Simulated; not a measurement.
# V2O2I2, r2SCAN +U: a self-consistent calculation at fixed positions

Program: an electronic-structure code (development build), plane waves with its own PAW datasets. The cell is a known structure type with other elements put in, then strained and with its atoms displaced. It was generated, and needn't be a real material.

## Input

Lengths are in Å, energies in eV and positions fractional. Keys for the starting density, mixing and convergence are left out.

```yaml
crystal:
  lattice:
    - [3.895655, -0.009955, -0.009513]
    - [-0.009955, 3.955286, -0.037966]
    - [-0.018044, -0.072009, 7.431455]
  atoms:
    - { symbol: V, position: [0.94678, 0.477327, 0.136012], spin: 2.0 }
    - { symbol: V, position: [0.525855, 0.967186, 0.833516], spin: 2.0 }
    - { symbol: O, position: [0.963771, 0.993727, 0.994245] }
    - { symbol: O, position: [0.546592, 0.534164, 0.02455] }
    - { symbol: I, position: [0.958271, 0.473854, 0.647575] }
    - { symbol: I, position: [0.471194, 0.995097, 0.362009] }
kpoints:
  mp_grid: { grid: [5, 5, 3], shift: [0.5, 0.0, 0.5] }
magnetization:
  spin_polarized: true
scf:
  occupations: { method: fermi_dirac, width: 0.026 }
hamiltonian:
  pseudopotentials: { kind: paw }
  xc: r2scan
  hubbard:
    projectors: all-electron-ortho-atomic
    sites: [{ species: V, l: d, u_eff: 3.46 }]
basis:
  ecutwfc: 500
```

## Result

- Free energy: -22024.6257 eV per cell, -3670.7709 eV per atom (its zero depends on the PAW datasets)
- Energy extrapolated to zero smearing: -22024.6236 eV per cell
- Valence electrons: 72
- k-points at the start of the run: 38
- Spin: collinear
- Total spin moment of the cell: about 4.0 μB

Electrons near each atom are the smooth valence density's integral over a sphere (radii in Å: V 1.40, O 0.95, I 1.40). The spheres may overlap, only waves up to 11 Å⁻¹ are summed, and the values aren't ionic charges. The spin moments are the program's own, from other spheres that don't overlap.

| Atom | Electrons | Spin moment, μB |
|---|---|---|
| V 1 | 12.07 | 1.48 |
| V 2 | 11.64 | 2.08 |
| O 3 | 5.61 | -0.30 |
| O 4 | 5.71 | -0.17 |
| I 5 | 15.19 | -0.12 |
| I 6 | 15.15 | -0.16 |

Long-wave Fourier components of the smooth valence density, as its integral over the cell times exp(-iG·r), in electrons:

| h k l | d, Å | Re | Im |
|---|---|---|---|
| 0 0 1 | 7.430 | 5.90 | 1.23 |
| 0 1 0 | 3.955 | 0.25 | 0.29 |
| 1 0 0 | 3.896 | -0.63 | 8.37 |
| 0 0 2 | 3.715 | -1.29 | -1.92 |
| 0 1 -1 | 3.519 | -1.20 | 4.73 |
| 0 1 1 | 3.463 | -2.50 | -0.27 |
| 1 0 -1 | 3.457 | 4.69 | 0.56 |
| 1 0 1 | 3.443 | -0.94 | 8.90 |
| 1 -1 0 | 2.782 | -25.1 | -0.51 |
| 1 1 0 | 2.768 | -24.5 | -10.7 |
| 0 1 -2 | 2.734 | 2.52 | -32.8 |
| 1 0 -2 | 2.695 | -3.59 | 30.3 |
| 0 1 2 | 2.682 | -5.27 | 33.8 |
| 1 0 2 | 2.682 | 7.59 | -28.6 |

This state isn't known to be the ground state.
